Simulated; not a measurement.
# CeIn3TlHgN3O6, PBE: a self-consistent calculation at fixed positions

Program: an electronic-structure code (development build), plane waves with its own PAW datasets. The cell is a stack of two films. It was generated, and needn't be a real material.

## Input

Lengths are in Å, energies in eV and positions fractional. Keys for the starting density, mixing and convergence are left out.

```yaml
crystal:
  lattice:
    - [5.045012, -0.027393, 0.021384]
    - [-0.032675, 5.925492, -3.4e-05]
    - [0.038181, -5.0e-05, 8.918823]
  atoms:
    - { symbol: Ce, position: [0.159025, 0.478297, 0.095326] }
    - { symbol: In, position: [0.157125, 0.988342, 0.093134] }
    - { symbol: In, position: [0.659542, 0.736758, 0.283945] }
    - { symbol: In, position: [0.647231, 0.234231, 0.282172] }
    - { symbol: Tl, position: [0.919485, 0.324935, 0.480103] }
    - { symbol: Hg, position: [0.420318, 0.829885, 0.763465] }
    - { symbol: "N", position: [0.395099, 0.819821, 0.483895] }
    - { symbol: "N", position: [0.92303, 0.818969, 0.76244] }
    - { symbol: "N", position: [0.422698, 0.332806, 0.764176] }
    - { symbol: O, position: [0.152229, 0.827216, 0.480144] }
    - { symbol: O, position: [0.676578, 0.821804, 0.485372] }
    - { symbol: O, position: [0.904687, 0.567252, 0.766048] }
    - { symbol: O, position: [0.922255, 0.077078, 0.771244] }
    - { symbol: O, position: [0.417752, 0.328962, 0.616261] }
    - { symbol: O, position: [0.396865, 0.336085, 0.923572] }
kpoints:
  mp_grid: { grid: [4, 3, 2], shift: [0.0, 0.5, 0.5] }
magnetization:
  spin_polarized: false
scf:
  occupations: { method: fermi_dirac }
  lower_state_search: "off"
hamiltonian:
  pseudopotentials: { kind: paw }
  xc: pbe
basis:
  ecutwfc: 420
```

## Result

- Free energy: -53154.8148 eV per cell, -3543.6543 eV per atom (its zero depends on the PAW datasets)
- Energy extrapolated to zero smearing: -53154.4892 eV per cell
- Valence electrons: 135
- k-points at the start of the run: 12
- Spin: not polarised

Electrons near each atom are the smooth valence density's integral over a sphere (radii in Å: Ce 1.40, In 1.40, Tl 1.40, Hg 1.40, N 1.02, O 0.95). The spheres may overlap, only waves up to 11 Å⁻¹ are summed, and the values aren't ionic charges.

| Atom | Electrons |
|---|---|
| Ce 1 | 9.48 |
| In 2 | 11.45 |
| In 3 | 11.92 |
| In 4 | 11.76 |
| Tl 5 | 11.37 |
| Hg 6 | 18.50 |
| N 7 | 5.69 |
| N 8 | 4.75 |
| N 9 | 5.25 |
| O 10 | 5.89 |
| O 11 | 5.75 |
| O 12 | 5.47 |
| O 13 | 5.43 |
| O 14 | 5.69 |
| O 15 | 5.68 |

Long-wave Fourier components of the smooth valence density, as its integral over the cell times exp(-iG·r), in electrons:

| h k l | d, Å | Re | Im |
|---|---|---|---|
| 0 0 1 | 8.919 | -9.64 | 6.92 |
| 0 1 0 | 5.925 | 6.69 | 9.38 |
| 1 0 0 | 5.045 | -9.87 | -4.01 |
| 0 1 1 | 4.935 | -8.88 | -1.16 |
| 0 1 -1 | 4.935 | 9.29 | -7.25 |
| 0 0 2 | 4.459 | -18.8 | 2.73 |
| 1 0 1 | 4.407 | 17.1 | -23.7 |
| 1 0 -1 | 4.375 | -9.42 | -13.5 |
| 1 -1 0 | 3.862 | -5.04 | 2.56 |
| 1 1 0 | 3.821 | 1.45 | -11.6 |
| 0 1 2 | 3.563 | -8.18 | -11.1 |
| 0 1 -2 | 3.563 | -1.12 | -9.87 |
| 1 -1 1 | 3.552 | 8.87 | -7.96 |
| 1 -1 -1 | 3.536 | 12.8 | -5.41 |

This state isn't known to be the ground state.
